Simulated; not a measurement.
# NaWO3, LDA: a self-consistent calculation at fixed positions

Program: an electronic-structure code (development build), plane waves with its own PAW datasets. The cell matches entry 1010419 of the Crystallography Open Database, at 0.994 times its volume per atom.

## Input

Lengths are in Å, energies in eV and positions fractional. Keys for the starting density, mixing and convergence are left out.

```yaml
crystal:
  lattice:
    - [3.84201844, 0.0, 0.0]
    - [0.0, 3.84201844, 0.0]
    - [0.0, 0.0, 3.84201844]
  atoms:
    - { symbol: Na, position: [0.0, 0.0, 0.0] }
    - { symbol: W, position: [0.5, 0.5, 0.5] }
    - { symbol: O, position: [0.5, 0.5, 0.0] }
    - { symbol: O, position: [0.0, 0.5, 0.5] }
    - { symbol: O, position: [0.5, 0.0, 0.5] }
kpoints:
  mp_grid: { grid: [5, 5, 5], shift: [0.5, 0.5, 0.5] }
magnetization:
  spin_polarized: false
scf:
  occupations: { method: cold, width: 0.0137 }
  lower_state_search: "off"
hamiltonian:
  pseudopotentials: { kind: paw }
  xc: lda
basis:
  ecutwfc: 420
```

## Result

- Free energy: -13265.8231 eV per cell, -2653.1646 eV per atom (its zero depends on the PAW datasets)
- Energy extrapolated to zero smearing: -13265.8230 eV per cell
- Valence electrons: 41
- k-points at the start of the run: 10
- Spin: not polarised

Electrons near each atom are the smooth valence density's integral over a sphere (radii in Å: Na 1.40, W 1.40, O 0.95). The spheres may overlap, only waves up to 11 Å⁻¹ are summed, and the values aren't ionic charges.

| Atom | Electrons |
|---|---|
| Na 1 | 8.28 |
| W 2 | 13.63 |
| O 3 | 5.80 |
| O 4 | 5.80 |
| O 5 | 5.80 |

Long-wave Fourier components of the smooth valence density, as its integral over the cell times exp(-iG·r), in electrons:

| h k l | d, Å | Re | Im |
|---|---|---|---|
| 0 0 1 | 3.842 | -6.81 | 0.00 |
| 0 1 0 | 3.842 | -6.81 | 0.00 |
| 1 0 0 | 3.842 | -6.81 | 0.00 |
| 0 1 1 | 2.717 | 8.57 | 0.00 |
| 0 1 -1 | 2.717 | 8.57 | 0.00 |
| 1 0 1 | 2.717 | 8.57 | 0.00 |
| 1 0 -1 | 2.717 | 8.57 | 0.00 |
| 1 1 0 | 2.717 | 8.57 | 0.00 |
| 1 -1 0 | 2.717 | 8.57 | 0.00 |
| 1 1 1 | 2.218 | 11.2 | 0.00 |
| 1 1 -1 | 2.218 | 11.2 | 0.00 |
| 1 -1 1 | 2.218 | 11.2 | 0.00 |
| 1 -1 -1 | 2.218 | 11.2 | 0.00 |
| 0 0 2 | 1.921 | 17.3 | 0.00 |

This state isn't known to be the ground state.
